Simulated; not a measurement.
# Sn4O11Ba4, r2SCAN: a self-consistent calculation at fixed positions

Program: an electronic-structure code (development build), plane waves with its own PAW datasets. The cell is a crystal's, with a point defect. It was generated, and needn't be a real material.

## Input

Lengths are in Å, energies in eV and positions fractional. Keys for the starting density, mixing and convergence are left out.

```yaml
crystal:
  lattice:
    - [4.12572208, 4.12572208, 0.0]
    - [-4.12572208, 4.12572208, 0.0]
    - [0.0, 0.0, 8.25144415]
  atoms:
    - { symbol: Sn, position: [0.0, 0.0, 0.0] }
    - { symbol: Sn, position: [0.0, 0.0, 0.5] }
    - { symbol: Sn, position: [0.5, 0.5, 0.9993812], spin: 0.5 }
    - { symbol: Sn, position: [0.5, 0.5, 0.5006188], spin: 0.5 }
    - { symbol: O, position: [0.25, 0.75, 0.0] }
    - { symbol: O, position: [0.25, 0.75, 0.5] }
    - { symbol: O, position: [0.75, 0.25, 0.0] }
    - { symbol: O, position: [0.75, 0.25, 0.5] }
    - { symbol: O, position: [0.25, 0.25, 0.0] }
    - { symbol: O, position: [0.25, 0.25, 0.5] }
    - { symbol: O, position: [0.75, 0.75, 0.0] }
    - { symbol: O, position: [0.75, 0.75, 0.5] }
    - { symbol: O, position: [0.0, 0.0, 0.25] }
    - { symbol: O, position: [0.0, 0.0, 0.75] }
    - { symbol: O, position: [0.5, 0.5, 0.25] }
    - { symbol: Ba, position: [0.5, 0.0, 0.25] }
    - { symbol: Ba, position: [0.5, 0.0, 0.75] }
    - { symbol: Ba, position: [0.0, 0.5, 0.25] }
    - { symbol: Ba, position: [0.0, 0.5, 0.75] }
kpoints:
  mp_grid: { grid: [3, 3, 2], shift: [0.0, 0.0, 0.0] }
magnetization:
  spin_polarized: true
scf:
  occupations: { method: fermi_dirac, width: 0.0703 }
hamiltonian:
  pseudopotentials: { kind: paw }
  xc: r2scan
basis:
  ecutwfc: 500
total_charge: 1
```

## Result

- Free energy: -54294.1738 eV per cell, -2857.5881 eV per atom (its zero depends on the PAW datasets)
- Energy extrapolated to zero smearing: -54294.1617 eV per cell
- Valence electrons: 161
- k-points at the start of the run: 6
- Spin: collinear, with every site's spin moment under 0.01 μB

Electrons near each atom are the smooth valence density's integral over a sphere (radii in Å: Sn 1.40, O 0.95, Ba 1.40). The spheres may overlap, only waves up to 11 Å⁻¹ are summed, and the values aren't ionic charges.

| Atom | Electrons |
|---|---|
| Sn 1 | 12.65 |
| Sn 2 | 12.65 |
| Sn 3 | 12.55 |
| Sn 4 | 12.55 |
| O 5 | 5.73 |
| O 6 | 5.73 |
| O 7 | 5.73 |
| O 8 | 5.73 |
| O 9 | 5.73 |
| O 10 | 5.73 |
| O 11 | 5.73 |
| O 12 | 5.73 |
| O 13 | 5.74 |
| O 14 | 5.75 |
| O 15 | 5.75 |
| Ba 16 | 7.36 |
| Ba 17 | 7.36 |
| Ba 18 | 7.36 |
| Ba 19 | 7.36 |

Long-wave Fourier components of the smooth valence density, as its integral over the cell times exp(-iG·r), in electrons:

| h k l | d, Å | Re | Im |
|---|---|---|---|
| 0 0 1 | 8.251 | 0.00 | -5.85 |
| 0 1 0 | 5.835 | 5.69 | 0.00 |
| 1 0 0 | 5.835 | 5.69 | 0.00 |
| 0 1 1 | 4.764 | 0.00 | 5.47 |
| 0 1 -1 | 4.764 | 0.00 | -5.47 |
| 1 0 1 | 4.764 | 0.00 | 5.47 |
| 1 0 -1 | 4.764 | 0.00 | -5.47 |
| 1 1 0 | 4.126 | 33.9 | 0.00 |
| 1 -1 0 | 4.126 | 33.9 | 0.00 |
| 0 0 2 | 4.126 | 44.5 | 0.00 |
| 1 1 1 | 3.690 | 0.00 | -4.95 |
| 1 1 -1 | 3.690 | 0.00 | 4.95 |
| 1 -1 1 | 3.690 | 0.00 | -4.95 |
| 1 -1 -1 | 3.690 | 0.00 | 4.95 |

This state isn't known to be the ground state.
